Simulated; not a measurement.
# H2Cd2Pb4, PBEsol: a self-consistent calculation at fixed positions

Program: an electronic-structure code (development build), plane waves with its own PAW datasets. The cell is a known structure type with other elements put in, at an estimated volume. It was generated, and needn't be a real material.

## Input

Lengths are in Å, energies in eV and positions fractional. Keys for the starting density, mixing and convergence are left out.

```yaml
crystal:
  lattice:
    - [0.0, 6.095228, 0.0]
    - [6.095228, 0.0, 0.0]
    - [3.047614, 3.047614, -5.717596]
  atoms:
    - { symbol: H, position: [0.5, 0.5, 0.0] }
    - { symbol: H, position: [0.25, 0.75, 0.5] }
    - { symbol: Cd, position: [0.0, 0.0, 0.0] }
    - { symbol: Cd, position: [0.75, 0.25, 0.5] }
    - { symbol: Pb, position: [0.375, 0.4089, 0.75] }
    - { symbol: Pb, position: [0.5911, 0.125, 0.25] }
    - { symbol: Pb, position: [0.875, 0.8411, 0.75] }
    - { symbol: Pb, position: [0.1589, 0.625, 0.25] }
kpoints:
  mp_grid: { grid: [4, 4, 3], shift: [0.0, 0.0, 0.5] }
magnetization:
  spin_polarized: false
scf:
  occupations: { method: fermi_dirac }
  lower_state_search: "off"
hamiltonian:
  pseudopotentials: { kind: paw }
  xc: pbesol
basis:
  ecutwfc: 420
```

## Result

- Free energy: -63414.3062 eV per cell, -7926.7883 eV per atom (its zero depends on the PAW datasets)
- Energy extrapolated to zero smearing: -63414.2251 eV per cell
- Valence electrons: 98
- k-points at the start of the run: 17
- Spin: not polarised

Electrons near each atom are the smooth valence density's integral over a sphere (radii in Å: H 0.66, Cd 1.40, Pb 1.40). The spheres may overlap, only waves up to 11 Å⁻¹ are summed, and the values aren't ionic charges.

| Atom | Electrons |
|---|---|
| H 1 | 0.53 |
| H 2 | 0.53 |
| Cd 3 | 18.95 |
| Cd 4 | 18.95 |
| Pb 5 | 12.00 |
| Pb 6 | 12.00 |
| Pb 7 | 12.00 |
| Pb 8 | 12.00 |

Long-wave Fourier components of the smooth valence density, as its integral over the cell times exp(-iG·r), in electrons:

| h k l | d, Å | Re | Im |
|---|---|---|---|
| 0 1 0 | 5.379 | 13.2 | -13.2 |
| 0 1 1 | 5.379 | 13.2 | 13.2 |
| 1 0 0 | 5.379 | 13.2 | 13.2 |
| 1 0 1 | 5.379 | 13.2 | -13.2 |
| 1 1 0 | 3.442 | 30.6 | 33.1 |
| 1 1 2 | 3.442 | 30.6 | -33.1 |
| 1 -1 1 | 3.442 | 30.6 | 33.1 |
| 1 -1 -1 | 3.442 | 30.6 | -33.1 |
| 0 1 2 | 3.232 | 15.8 | -15.8 |
| 0 1 -1 | 3.232 | 15.8 | 15.8 |
| 1 0 2 | 3.232 | 15.8 | 15.8 |
| 1 0 -1 | 3.232 | 15.8 | -15.8 |
| 0 2 1 | 3.048 | -0.42 | 0.01 |
| 2 0 1 | 3.048 | -0.42 | 0.01 |

This state isn't known to be the ground state.
